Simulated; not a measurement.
# Mg4Ag4Eu4, a composed functional: a self-consistent calculation at fixed positions

Program: an electronic-structure code (development build), plane waves with its own PAW datasets. The cell is a known structure type with other elements put in, at an estimated volume. It was generated, and needn't be a real material.

## Input

Lengths are in Å, energies in eV and positions fractional. Keys for the starting density, mixing and convergence are left out.

```yaml
crystal:
  lattice:
    - [7.877503, 0.0, 0.0]
    - [0.0, 4.600687, 0.0]
    - [0.0, 0.0, 9.052257]
  atoms:
    - { symbol: Mg, position: [0.1368, 0.25, 0.0623] }
    - { symbol: Mg, position: [0.3632, 0.75, 0.5623] }
    - { symbol: Mg, position: [0.6368, 0.25, 0.4377] }
    - { symbol: Mg, position: [0.8632, 0.75, 0.9377] }
    - { symbol: Ag, position: [0.2748, 0.25, 0.37819] }
    - { symbol: Ag, position: [0.2252, 0.75, 0.87819] }
    - { symbol: Ag, position: [0.7748, 0.25, 0.12181] }
    - { symbol: Ag, position: [0.7252, 0.75, 0.62181] }
    - { symbol: Eu, position: [0.0298, 0.25, 0.67711] }
    - { symbol: Eu, position: [0.4702, 0.75, 0.17711] }
    - { symbol: Eu, position: [0.5298, 0.25, 0.82289] }
    - { symbol: Eu, position: [0.9702, 0.75, 0.32289] }
kpoints:
  mp_grid: { grid: [3, 4, 2], shift: [0.0, 0.5, 0.0] }
magnetization:
  spin_polarized: false
scf:
  occupations: { method: fermi_dirac }
  lower_state_search: "off"
hamiltonian:
  pseudopotentials: { kind: paw }
  xc:
    exchange: { pbe: { weight: 1.0, kappa: 0.617, mu: 0.1442 } }
    correlation: { pbe: { weight: 1.0, beta: 0.0597 } }
basis:
  ecutwfc: 420
```

## Result

- Free energy: -72466.5575 eV per cell, -6038.8798 eV per atom (its zero depends on the PAW datasets)
- Energy extrapolated to zero smearing: -72464.7006 eV per cell
- Valence electrons: 184
- k-points at the start of the run: 8
- Spin: not polarised

Electrons near each atom are the smooth valence density's integral over a sphere (radii in Å: Mg 1.40, Ag 1.40, Eu 1.40). The spheres may overlap, only waves up to 11 Å⁻¹ are summed, and the values aren't ionic charges.

| Atom | Electrons |
|---|---|
| Mg 1 | 8.87 |
| Mg 2 | 8.87 |
| Mg 3 | 8.87 |
| Mg 4 | 8.87 |
| Ag 5 | 18.05 |
| Ag 6 | 18.05 |
| Ag 7 | 18.05 |
| Ag 8 | 18.05 |
| Eu 9 | 14.66 |
| Eu 10 | 14.66 |
| Eu 11 | 14.66 |
| Eu 12 | 14.66 |

Long-wave Fourier components of the smooth valence density, as its integral over the cell times exp(-iG·r), in electrons:

| h k l | d, Å | Re | Im |
|---|---|---|---|
| 1 0 1 | 5.942 | 4.37 | 0.00 |
| 1 0 -1 | 5.942 | 4.37 | 0.00 |
| 0 0 2 | 4.526 | -4.96 | 0.00 |
| 0 1 1 | 4.101 | -11.0 | 0.00 |
| 0 1 -1 | 4.101 | 11.0 | 0.00 |
| 2 0 0 | 3.939 | -17.5 | 0.00 |
| 1 0 2 | 3.925 | 34.7 | 0.00 |
| 1 0 -2 | 3.925 | -34.7 | 0.00 |
| 1 1 1 | 3.638 | 22.7 | 0.00 |
| 1 1 -1 | 3.638 | 22.7 | 0.00 |
| 1 -1 1 | 3.638 | -22.7 | 0.00 |
| 1 -1 -1 | 3.638 | -22.7 | 0.00 |
| 2 0 1 | 3.612 | 15.1 | 0.00 |
| 2 0 -1 | 3.612 | -15.1 | 0.00 |

This state isn't known to be the ground state.
